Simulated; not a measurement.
# Te4Au2Cl2, r2SCAN: a self-consistent calculation at fixed positions

Program: an electronic-structure code (development build), plane waves with its own PAW datasets. The cell is strained, with displaced atoms. It was generated, and needn't be a real material.

## Input

Lengths are in Å, energies in eV and positions fractional. Keys for the starting density, mixing and convergence are left out.

```yaml
crystal:
  lattice:
    - [4.070482, -0.018534, 0.026832]
    - [2.062598, -6.009941, 0.095738]
    - [-0.058556, 0.121718, -9.023233]
  atoms:
    - { symbol: Te, position: [0.584894, 0.777143, 0.961736] }
    - { symbol: Te, position: [0.436989, 0.218154, 0.457088] }
    - { symbol: Te, position: [0.415671, 0.235468, 0.046934] }
    - { symbol: Te, position: [0.604029, 0.778009, 0.554501] }
    - { symbol: Au, position: [0.096531, 0.825959, 0.761667] }
    - { symbol: Au, position: [0.902868, 0.158512, 0.253524] }
    - { symbol: Cl, position: [0.80108, 0.327458, 0.756536] }
    - { symbol: Cl, position: [0.228788, 0.665228, 0.254693] }
kpoints:
  mp_grid: { grid: [5, 3, 2], shift: [0.0, 0.0, 0.0] }
magnetization:
  spin_polarized: false
scf:
  occupations: { method: fermi_dirac }
  lower_state_search: "off"
hamiltonian:
  pseudopotentials: { kind: paw }
  xc: r2scan
basis:
  ecutwfc: 500
```

## Result

- Free energy: -56475.2745 eV per cell, -7059.4093 eV per atom (its zero depends on the PAW datasets)
- Energy extrapolated to zero smearing: -56475.2464 eV per cell
- Valence electrons: 116
- k-points at the start of the run: 16
- Spin: not polarised

Electrons near each atom are the smooth valence density's integral over a sphere (radii in Å: Te 1.40, Au 1.40, Cl 1.28). The spheres may overlap, only waves up to 11 Å⁻¹ are summed, and the values aren't ionic charges.

| Atom | Electrons |
|---|---|
| Te 1 | 13.98 |
| Te 2 | 13.99 |
| Te 3 | 13.96 |
| Te 4 | 13.97 |
| Au 5 | 17.84 |
| Au 6 | 17.85 |
| Cl 7 | 6.16 |
| Cl 8 | 6.16 |

Long-wave Fourier components of the smooth valence density, as its integral over the cell times exp(-iG·r), in electrons:

| h k l | d, Å | Re | Im |
|---|---|---|---|
| 0 0 1 | 9.020 | 1.31 | 0.20 |
| 0 1 0 | 5.999 | 19.5 | 0.60 |
| 0 1 -1 | 5.059 | 30.8 | 2.12 |
| 0 1 1 | 4.934 | -32.5 | 0.38 |
| 0 0 2 | 4.510 | 0.14 | 1.04 |
| 1 1 0 | 3.865 | 3.89 | 3.07 |
| 1 0 0 | 3.844 | -13.3 | 2.39 |
| 0 1 -2 | 3.653 | -3.44 | -1.93 |
| 1 1 -1 | 3.580 | -2.57 | 0.93 |
| 0 1 2 | 3.559 | -3.25 | 0.34 |
| 1 0 -1 | 3.541 | -0.51 | -3.49 |
| 1 0 1 | 3.532 | 1.21 | -1.39 |
| 1 1 1 | 3.526 | 4.77 | -2.80 |
| 0 0 3 | 3.007 | -0.26 | 0.44 |

This state isn't known to be the ground state.
